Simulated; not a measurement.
# Cu5ErBi2Fe2O6, PBE: a self-consistent calculation at fixed positions

Program: an electronic-structure code (development build), plane waves with its own PAW datasets. The cell is a stack of two films. It was generated, and needn't be a real material.

## Input

Lengths are in Å, energies in eV and positions fractional. Keys for the starting density, mixing and convergence are left out.

```yaml
crystal:
  lattice:
    - [5.403061, 0.013804, -0.022692]
    - [-2.661268, 4.573249, 0.001581]
    - [-0.0401, -0.019753, 9.381706]
  atoms:
    - { symbol: Cu, position: [0.125242, 0.528178, 0.164059] }
    - { symbol: Cu, position: [0.305506, 0.884423, 0.352012] }
    - { symbol: Cu, position: [0.127972, 0.035989, 0.159611] }
    - { symbol: Cu, position: [0.662732, 0.048204, 0.155676] }
    - { symbol: Cu, position: [0.644529, 0.55411, 0.017466] }
    - { symbol: Er, position: [0.636838, 0.533521, 0.303816] }
    - { symbol: Bi, position: [0.89681, 0.025074, 0.885613] }
    - { symbol: Bi, position: [0.238178, 0.701013, 0.605358] }
    - { symbol: Fe, position: [0.496036, 0.320964, 0.755624] }
    - { symbol: Fe, position: [0.844831, 0.986237, 0.490371] }
    - { symbol: O, position: [0.766861, 0.390672, 0.909993] }
    - { symbol: O, position: [0.583722, 0.115078, 0.591077] }
    - { symbol: O, position: [0.622793, 0.667412, 0.654972] }
    - { symbol: O, position: [0.300387, 0.438672, 0.929506] }
    - { symbol: O, position: [0.115757, 0.200924, 0.644343] }
    - { symbol: O, position: [0.256185, 0.933996, 0.86927] }
kpoints:
  mp_grid: { grid: [4, 4, 2], shift: [0.5, 0.0, 0.5] }
magnetization:
  spin_polarized: false
scf:
  occupations: { method: fermi_dirac }
  lower_state_search: "off"
hamiltonian:
  pseudopotentials: { kind: paw }
  xc: pbe
basis:
  ecutwfc: 420
```

## Result

- Free energy: -82358.6957 eV per cell, -5147.4185 eV per atom (its zero depends on the PAW datasets)
- Energy extrapolated to zero smearing: -82358.2033 eV per cell
- Valence electrons: 215
- k-points at the start of the run: 16
- Spin: not polarised

Electrons near each atom are the smooth valence density's integral over a sphere (radii in Å: Cu 1.40, Er 1.40, Bi 1.40, Fe 1.40, O 0.95). The spheres may overlap, only waves up to 11 Å⁻¹ are summed, and the values aren't ionic charges.

| Atom | Electrons |
|---|---|
| Cu 1 | 18.39 |
| Cu 2 | 18.63 |
| Cu 3 | 18.47 |
| Cu 4 | 18.42 |
| Cu 5 | 19.82 |
| Er 6 | 20.06 |
| Bi 7 | 12.78 |
| Bi 8 | 12.88 |
| Fe 9 | 16.14 |
| Fe 10 | 15.52 |
| O 11 | 5.71 |
| O 12 | 5.63 |
| O 13 | 5.61 |
| O 14 | 5.60 |
| O 15 | 5.57 |
| O 16 | 5.49 |

Long-wave Fourier components of the smooth valence density, as its integral over the cell times exp(-iG·r), in electrons:

| h k l | d, Å | Re | Im |
|---|---|---|---|
| 0 0 1 | 9.381 | 17.2 | -28.5 |
| 0 0 2 | 4.691 | -15.6 | -19.8 |
| 1 0 0 | 4.677 | -15.0 | 5.69 |
| 1 -1 0 | 4.631 | 14.7 | -8.70 |
| 0 1 0 | 4.580 | 9.22 | 5.29 |
| 1 0 -1 | 4.201 | 6.57 | 16.2 |
| 1 0 1 | 4.170 | 2.27 | 2.38 |
| 1 -1 -1 | 4.161 | 14.2 | -19.5 |
| 1 -1 1 | 4.144 | 12.9 | 8.05 |
| 0 1 -1 | 4.122 | -36.4 | -9.54 |
| 0 1 1 | 4.109 | -0.39 | -21.6 |
| 1 0 -2 | 3.328 | 18.3 | 32.3 |
| 1 -1 -2 | 3.304 | -14.4 | 7.14 |
| 1 0 2 | 3.296 | 4.48 | 7.94 |

This state isn't known to be the ground state.
